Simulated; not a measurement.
# Ga4H4Cl8, a composed functional: a self-consistent calculation at fixed positions

Program: an electronic-structure code (development build), plane waves with its own PAW datasets. The cell is a crystal's, with a point defect. It was generated, and needn't be a real material.

## Input

Lengths are in Å, energies in eV and positions fractional. Keys for the starting density, mixing and convergence are left out.

```yaml
crystal:
  lattice:
    - [6.238801, -0.002689, 0.002398]
    - [3.121987, -5.995037, -0.000667]
    - [0.607114, -0.003354, -9.929073]
  atoms:
    - { symbol: Ga, position: [0.328455, 0.745285, 0.424119] }
    - { symbol: Ga, position: [0.929433, 0.740623, 0.080389] }
    - { symbol: Ga, position: [0.675771, 0.266788, 0.577414] }
    - { symbol: Ga, position: [0.065819, 0.259999, 0.924373] }
    - { symbol: H, position: [0.966181, 0.773887, 0.423278] }
    - { symbol: Cl, position: [0.256827, 0.781919, 0.080353] }
    - { symbol: Cl, position: [0.032067, 0.216474, 0.577201] }
    - { symbol: Cl, position: [0.74032, 0.222623, 0.913183] }
    - { symbol: Cl, position: [0.435541, 0.643664, 0.636019] }
    - { symbol: Cl, position: [0.916574, 0.645725, 0.862666] }
    - { symbol: Cl, position: [0.554474, 0.362532, 0.357352] }
    - { symbol: Cl, position: [0.077283, 0.35595, 0.143217] }
    - { symbol: H, position: [0.405966, 0.888581, 0.366335] }
    - { symbol: H, position: [0.698384, 0.885273, 0.131123] }
    - { symbol: Cl, position: [0.583502, 0.117978, 0.631268] }
    - { symbol: H, position: [0.29634, 0.123481, 0.867294] }
kpoints:
  mp_grid: { grid: [3, 3, 2], shift: [0.5, 0.5, 0.0] }
magnetization:
  spin_polarized: false
scf:
  occupations: { method: fermi_dirac }
  lower_state_search: "off"
hamiltonian:
  pseudopotentials: { kind: paw }
  xc: { exchange: { rpw86: 0.78, b88: 0.22 }, correlation: vwn5 }
total_charge: 1
basis:
  ecutwfc: 420
```

## Result

- Free energy: -24326.5425 eV per cell, -1520.4089 eV per atom (its zero depends on the PAW datasets)
- Energy extrapolated to zero smearing: -24326.4155 eV per cell
- Valence electrons: 111
- k-points at the start of the run: 10
- Spin: not polarised

Electrons near each atom are the smooth valence density's integral over a sphere (radii in Å: Ga 1.40, H 0.66, Cl 1.28). The spheres may overlap, only waves up to 11 Å⁻¹ are summed, and the values aren't ionic charges.

| Atom | Electrons |
|---|---|
| Ga 1 | 12.16 |
| Ga 2 | 12.37 |
| Ga 3 | 14.32 |
| Ga 4 | 12.38 |
| H 5 | 0.50 |
| Cl 6 | 6.19 |
| Cl 7 | 6.29 |
| Cl 8 | 6.21 |
| Cl 9 | 6.26 |
| Cl 10 | 6.24 |
| Cl 11 | 6.22 |
| Cl 12 | 6.23 |
| H 13 | 0.77 |
| H 14 | 0.77 |
| Cl 15 | 8.55 |
| H 16 | 0.77 |

Long-wave Fourier components of the smooth valence density, as its integral over the cell times exp(-iG·r), in electrons:

| h k l | d, Å | Re | Im |
|---|---|---|---|
| 0 0 1 | 9.929 | 0.82 | 6.40 |
| 0 1 0 | 5.994 | -7.70 | -8.14 |
| 1 1 0 | 5.528 | 17.0 | -1.56 |
| 1 0 0 | 5.524 | 9.06 | 1.66 |
| 0 1 1 | 5.133 | 18.2 | 8.83 |
| 0 1 -1 | 5.130 | -21.0 | 3.12 |
| 0 0 2 | 4.965 | 28.9 | -8.62 |
| 1 1 1 | 4.945 | -26.1 | 1.48 |
| 1 0 1 | 4.941 | 24.6 | -1.09 |
| 1 1 -1 | 4.723 | -32.8 | 1.91 |
| 1 0 -1 | 4.721 | 47.0 | 0.60 |
| 0 1 2 | 3.825 | 2.62 | -4.46 |
| 0 1 -2 | 3.822 | 0.56 | 1.65 |
| 1 1 2 | 3.797 | 23.2 | -2.72 |

This state isn't known to be the ground state.
